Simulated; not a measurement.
# NaF11Tb2H, a composed functional: a self-consistent calculation at fixed positions

Program: an electronic-structure code (development build), plane waves with its own PAW datasets. The cell is a known structure type with other elements put in, then strained and with its atoms displaced. It was generated, and needn't be a real material.

## Input

Lengths are in Å, energies in eV and positions fractional. Keys for the starting density, mixing and convergence are left out.

```yaml
crystal:
  lattice:
    - [5.773085, -1.885311, 4.988636]
    - [-0.763154, 5.676602, 0.05028]
    - [-2.29572, -1.955594, 5.084941]
  atoms:
    - { symbol: Na, position: [0.992117, 0.005412, 0.005081] }
    - { symbol: F, position: [0.351667, 0.729768, 0.267991] }
    - { symbol: F, position: [0.631833, 0.255895, 0.739908] }
    - { symbol: F, position: [0.505885, 0.5104, 0.511618] }
    - { symbol: F, position: [0.70313, 0.183435, 0.206586] }
    - { symbol: F, position: [0.319511, 0.827103, 0.767738] }
    - { symbol: Tb, position: [0.236892, 0.512348, 0.523652] }
    - { symbol: Tb, position: [0.769922, 0.503474, 0.489408] }
    - { symbol: H, position: [0.500937, 0.970444, 0.973628] }
    - { symbol: F, position: [0.998626, 0.340324, 0.334432] }
    - { symbol: F, position: [0.000546, 0.6781, 0.650553] }
    - { symbol: F, position: [0.310832, 0.213913, 0.201295] }
    - { symbol: F, position: [0.703147, 0.769507, 0.791893] }
    - { symbol: F, position: [0.106817, 0.276069, 0.727462] }
    - { symbol: F, position: [0.891749, 0.749266, 0.2654] }
kpoints:
  mp_grid: { grid: [3, 4, 4], shift: [0.0, 0.5, 0.0] }
magnetization:
  spin_polarized: false
scf:
  occupations: { method: fermi_dirac }
  lower_state_search: "off"
hamiltonian:
  pseudopotentials: { kind: paw }
  xc: { exchange: b88, correlation: lyp }
basis:
  ecutwfc: 420
```

## Result

- Free energy: -30349.9441 eV per cell, -2023.3296 eV per atom (its zero depends on the PAW datasets)
- Energy extrapolated to zero smearing: -30349.4151 eV per cell
- Valence electrons: 125
- k-points at the start of the run: 24
- Spin: not polarised

Electrons near each atom are the smooth valence density's integral over a sphere (radii in Å: Na 1.40, F 0.96, Tb 1.40, H 0.66). The spheres may overlap, only waves up to 11 Å⁻¹ are summed, and the values aren't ionic charges.

| Atom | Electrons |
|---|---|
| Na 1 | 8.29 |
| F 2 | 6.61 |
| F 3 | 6.58 |
| F 4 | 6.74 |
| F 5 | 6.59 |
| F 6 | 6.63 |
| Tb 7 | 17.49 |
| Tb 8 | 17.35 |
| H 9 | 0.21 |
| F 10 | 6.71 |
| F 11 | 6.73 |
| F 12 | 6.56 |
| F 13 | 6.63 |
| F 14 | 6.74 |
| F 15 | 6.69 |

Long-wave Fourier components of the smooth valence density, as its integral over the cell times exp(-iG·r), in electrons:

| h k l | d, Å | Re | Im |
|---|---|---|---|
| 1 0 0 | 7.130 | 10.3 | 0.80 |
| 0 0 1 | 5.473 | -32.7 | 1.44 |
| 0 1 0 | 5.322 | -29.4 | 2.11 |
| 1 0 1 | 5.071 | 2.35 | -0.71 |
| 1 -1 0 | 4.934 | -0.47 | 0.34 |
| 1 -1 1 | 4.554 | 8.25 | 0.79 |
| 0 1 -1 | 4.203 | 54.4 | -2.12 |
| 1 0 -1 | 3.857 | -0.17 | 3.22 |
| 1 1 0 | 3.811 | 2.83 | 0.56 |
| 2 0 0 | 3.565 | -17.5 | 3.26 |
| 2 -1 1 | 3.554 | -25.4 | 3.34 |
| 0 1 1 | 3.518 | 36.3 | -5.06 |
| 2 0 1 | 3.456 | 38.0 | 0.49 |
| 2 -1 0 | 3.406 | 37.0 | 3.22 |

This state isn't known to be the ground state.
